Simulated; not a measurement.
# Tl4Pb2Hf2S7, r2SCAN: a self-consistent calculation at fixed positions

Program: an electronic-structure code (development build), plane waves with its own PAW datasets. The cell is a crystal's, with a point defect. It was generated, and needn't be a real material.

## Input

Lengths are in Å, energies in eV and positions fractional. Keys for the starting density, mixing and convergence are left out.

```yaml
crystal:
  lattice:
    - [0.101321, 8.420939, 0.316772]
    - [7.550879, -4.115194, 0.196079]
    - [1.885553, -0.216678, -6.249516]
  atoms:
    - { symbol: Tl, position: [0.625393, 0.501694, 0.760614] }
    - { symbol: Tl, position: [0.12536, 0.493956, 0.726669] }
    - { symbol: Tl, position: [0.383909, 0.508368, 0.225726] }
    - { symbol: Tl, position: [0.882772, 0.503158, 0.266386] }
    - { symbol: Pb, position: [0.622, 0.997046, 0.753158] }
    - { symbol: Pb, position: [0.37325, 0.994767, 0.245498] }
    - { symbol: Hf, position: [0.123578, 0.993609, 0.753732] }
    - { symbol: Hf, position: [0.883756, 0.996705, 0.254378] }
    - { symbol: S, position: [0.19801, 0.187101, 0.985152] }
    - { symbol: S, position: [0.802935, 0.812942, 4.7e-05] }
    - { symbol: S, position: [0.993245, 0.189975, 0.490014] }
    - { symbol: S, position: [0.452753, 0.222624, 0.545183] }
    - { symbol: S, position: [0.224106, 0.78374, 0.955536] }
    - { symbol: S, position: [0.560884, 0.802413, 0.473414] }
    - { symbol: S, position: [0.774022, 0.208132, 0.044402] }
kpoints:
  mp_grid: { grid: [3, 3, 3], shift: [0.5, 0.5, 0.0] }
magnetization:
  spin_polarized: false
scf:
  occupations: { method: fermi_dirac, width: 0.0302 }
  lower_state_search: "off"
hamiltonian:
  pseudopotentials: { kind: paw }
  xc: r2scan
basis:
  ecutwfc: 500
```

## Result

- Free energy: -107494.4050 eV per cell, -7166.2937 eV per atom (its zero depends on the PAW datasets)
- Energy extrapolated to zero smearing: -107494.4048 eV per cell
- Valence electrons: 174
- k-points at the start of the run: 14
- Spin: not polarised

Electrons near each atom are the smooth valence density's integral over a sphere (radii in Å: Tl 1.40, Pb 1.40, Hf 1.40, S 1.32). The spheres may overlap, only waves up to 11 Å⁻¹ are summed, and the values aren't ionic charges.

| Atom | Electrons |
|---|---|
| Tl 1 | 11.19 |
| Tl 2 | 11.17 |
| Tl 3 | 11.16 |
| Tl 4 | 11.17 |
| Pb 5 | 11.91 |
| Pb 6 | 11.89 |
| Hf 7 | 23.86 |
| Hf 8 | 23.91 |
| S 9 | 5.44 |
| S 10 | 5.44 |
| S 11 | 5.46 |
| S 12 | 5.29 |
| S 13 | 5.40 |
| S 14 | 5.34 |
| S 15 | 5.34 |

Long-wave Fourier components of the smooth valence density, as its integral over the cell times exp(-iG·r), in electrons:

| h k l | d, Å | Re | Im |
|---|---|---|---|
| 1 0 0 | 7.441 | 17.7 | -0.35 |
| 0 1 0 | 7.375 | 37.7 | -2.48 |
| 1 -1 0 | 7.167 | 20.5 | 4.01 |
| 0 0 1 | 6.317 | 5.00 | 0.75 |
| 0 1 1 | 5.513 | 2.93 | 4.48 |
| 1 -1 -1 | 5.238 | -16.9 | -4.56 |
| 1 0 1 | 4.960 | 22.5 | -3.16 |
| 1 0 -1 | 4.683 | -14.1 | 0.15 |
| 1 -1 1 | 4.360 | 19.1 | -4.78 |
| 1 1 0 | 4.326 | 15.7 | -3.85 |
| 0 1 -1 | 4.304 | 1.81 | 4.15 |
| 2 -1 0 | 4.201 | -2.82 | 3.77 |
| 1 -2 0 | 4.165 | 18.6 | 0.82 |
| 1 -2 -1 | 3.950 | -22.0 | -2.21 |

This state isn't known to be the ground state.
